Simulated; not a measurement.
# Pb2Ti2O6, r2SCAN +U: a self-consistent calculation at fixed positions

Program: an electronic-structure code (development build), plane waves with its own PAW datasets. The cell matches entry 1011028 of the Crystallography Open Database, at 1.032 times its volume per atom.

## Input

Lengths are in Å, energies in eV and positions fractional. Keys for the starting density, mixing and convergence are left out.

```yaml
crystal:
  lattice:
    - [4.04203657, 4.255254, 0.0]
    - [0.0, 4.255254, 3.91572292]
    - [4.04203657, 0.0, 3.91572292]
  atoms:
    - { symbol: Pb, position: [0.0, 0.0, 0.0] }
    - { symbol: Pb, position: [0.5, 0.5, 0.5] }
    - { symbol: Ti, position: [0.25, 0.25, 0.25] }
    - { symbol: Ti, position: [0.75, 0.75, 0.75] }
    - { symbol: O, position: [0.0, 0.5, 0.5] }
    - { symbol: O, position: [0.5, 0.0, 0.0] }
    - { symbol: O, position: [0.0, 0.0, 0.5] }
    - { symbol: O, position: [0.5, 0.5, 0.0] }
    - { symbol: O, position: [0.0, 0.5, 0.0] }
    - { symbol: O, position: [0.5, 0.0, 0.5] }
kpoints:
  mp_grid: { grid: [4, 4, 4], shift: [0.0, 0.5, 0.5] }
magnetization:
  spin_polarized: true
scf:
  occupations: { method: fermi_dirac }
hamiltonian:
  pseudopotentials: { kind: paw }
  xc: r2scan
  hubbard: { projectors: atomic, sites: [{ species: Ti, l: d, u_eff: 2.45 }] }
basis:
  ecutwfc: 500
```

## Result

- Free energy: -32265.2672 eV per cell, -3226.5267 eV per atom (its zero depends on the PAW datasets)
- Energy extrapolated to zero smearing: -32265.2672 eV per cell
- Valence electrons: 88
- k-points at the start of the run: 15
- Spin: collinear, with every site's spin moment under 0.01 μB

Electrons near each atom are the smooth valence density's integral over a sphere (radii in Å: Pb 1.40, Ti 1.40, O 0.95). The spheres may overlap, only waves up to 11 Å⁻¹ are summed, and the values aren't ionic charges.

| Atom | Electrons |
|---|---|
| Pb 1 | 11.70 |
| Pb 2 | 11.70 |
| Ti 3 | 11.35 |
| Ti 4 | 11.35 |
| O 5 | 5.72 |
| O 6 | 5.72 |
| O 7 | 5.63 |
| O 8 | 5.63 |
| O 9 | 5.68 |
| O 10 | 5.68 |

Long-wave Fourier components of the smooth valence density, as the integral over the cell of the density times exp(-iG·r), in electrons:

| h k l | d, Å | Re | Im |
|---|---|---|---|
| 1 1 0 | 4.255 | -8.66 | 0.00 |
| 1 0 1 | 4.042 | -8.63 | 0.00 |
| 0 1 1 | 3.916 | -8.62 | 0.00 |
| 0 1 -1 | 2.931 | 19.4 | 0.00 |
| 2 1 1 | 2.931 | 19.4 | 0.00 |
| 1 0 -1 | 2.881 | 19.1 | 0.00 |
| 1 2 1 | 2.881 | 19.1 | 0.00 |
| 1 1 2 | 2.812 | 18.6 | 0.00 |
| 1 -1 0 | 2.812 | 18.6 | 0.00 |
| 0 0 2 | 2.346 | 21.9 | 0.00 |
| 0 2 0 | 2.346 | 21.9 | 0.00 |
| 2 0 0 | 2.346 | 21.9 | 0.00 |
| 2 2 2 | 2.346 | 21.9 | 0.00 |
| 2 2 0 | 2.128 | 39.8 | 0.00 |

This state isn't known to be the ground state.
